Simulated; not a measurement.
# Lu2Rh4, a composed functional: a self-consistent calculation at fixed positions

Program: an electronic-structure code (development build), plane waves with its own PAW datasets. The cell is a known structure type with other elements put in, then strained and with its atoms displaced. It was generated, and needn't be a real material.

## Input

Lengths are in Å, energies in eV and positions fractional. Keys for the starting density, mixing and convergence are left out.

```yaml
crystal:
  lattice:
    - [0.001703, 3.635455, 3.633158]
    - [3.636868, 0.003294, 3.631567]
    - [3.642518, 3.639514, -0.002356]
  atoms:
    - { symbol: Lu, position: [0.005643, 0.988307, 0.01836] }
    - { symbol: Lu, position: [0.264413, 0.240124, 0.234128] }
    - { symbol: Rh, position: [0.631272, 0.628091, 0.627458] }
    - { symbol: Rh, position: [0.095126, 0.638554, 0.623826] }
    - { symbol: Rh, position: [0.612608, 0.61487, 0.140297] }
    - { symbol: Rh, position: [0.654171, 0.109256, 0.615084] }
kpoints:
  mp_grid: { grid: [3, 3, 3], shift: [0, 0, 0] }
magnetization:
  spin_polarized: false
scf:
  occupations: { method: fermi_dirac }
hamiltonian:
  pseudopotentials: { kind: paw }
  xc:
    exchange: pbe
    correlation: pbe
    exx: { coeff: 0.226, omega: 0.234 }
basis:
  ecutwfc: 420
```

## Result

The hybrid ran on the mesh above. Its free energy and density were then corrected to a 4×4×4 mesh, by adding the change that a PBE run showed between the two meshes.

- Free energy: -55086.6602 eV per cell, -9181.1100 eV per atom (its zero depends on the PAW datasets)
- Valence electrons: 118
- k-points at the start of the run: 14
- Spin: not polarised

Electrons near each atom are the smooth valence density's integral over a sphere (radii in Å: Lu 1.40, Rh 1.40). The spheres may overlap, only waves up to 11 Å⁻¹ are summed, and the values aren't ionic charges.

| Atom | Electrons |
|---|---|
| Lu 1 | 23.03 |
| Lu 2 | 23.00 |
| Rh 3 | 16.70 |
| Rh 4 | 16.76 |
| Rh 5 | 16.67 |
| Rh 6 | 16.74 |

Long-wave Fourier components of the smooth valence density, as the integral over the cell of the density times exp(-iG·r), in electrons:

| h k l | d, Å | Re | Im |
|---|---|---|---|
| 0 0 1 | 4.203 | 1.73 | -4.90 |
| 1 1 1 | 4.200 | 1.81 | -2.21 |
| 1 0 0 | 4.197 | 2.58 | 1.14 |
| 0 1 0 | 4.194 | 3.83 | 1.53 |
| 0 1 1 | 3.639 | -2.73 | -3.97 |
| 1 0 1 | 3.636 | -4.55 | -3.15 |
| 1 1 0 | 3.634 | 0.80 | 1.29 |
| 1 1 2 | 2.575 | 30.5 | 2.43 |
| 1 0 -1 | 2.573 | 30.7 | -7.46 |
| 0 1 -1 | 2.570 | 30.8 | -0.37 |
| 2 1 1 | 2.570 | 31.1 | -4.48 |
| 1 2 1 | 2.570 | 30.8 | 3.40 |
| 1 -1 0 | 2.569 | 31.4 | -4.01 |
| 0 1 2 | 2.196 | 23.5 | 19.5 |

This state isn't known to be the ground state.
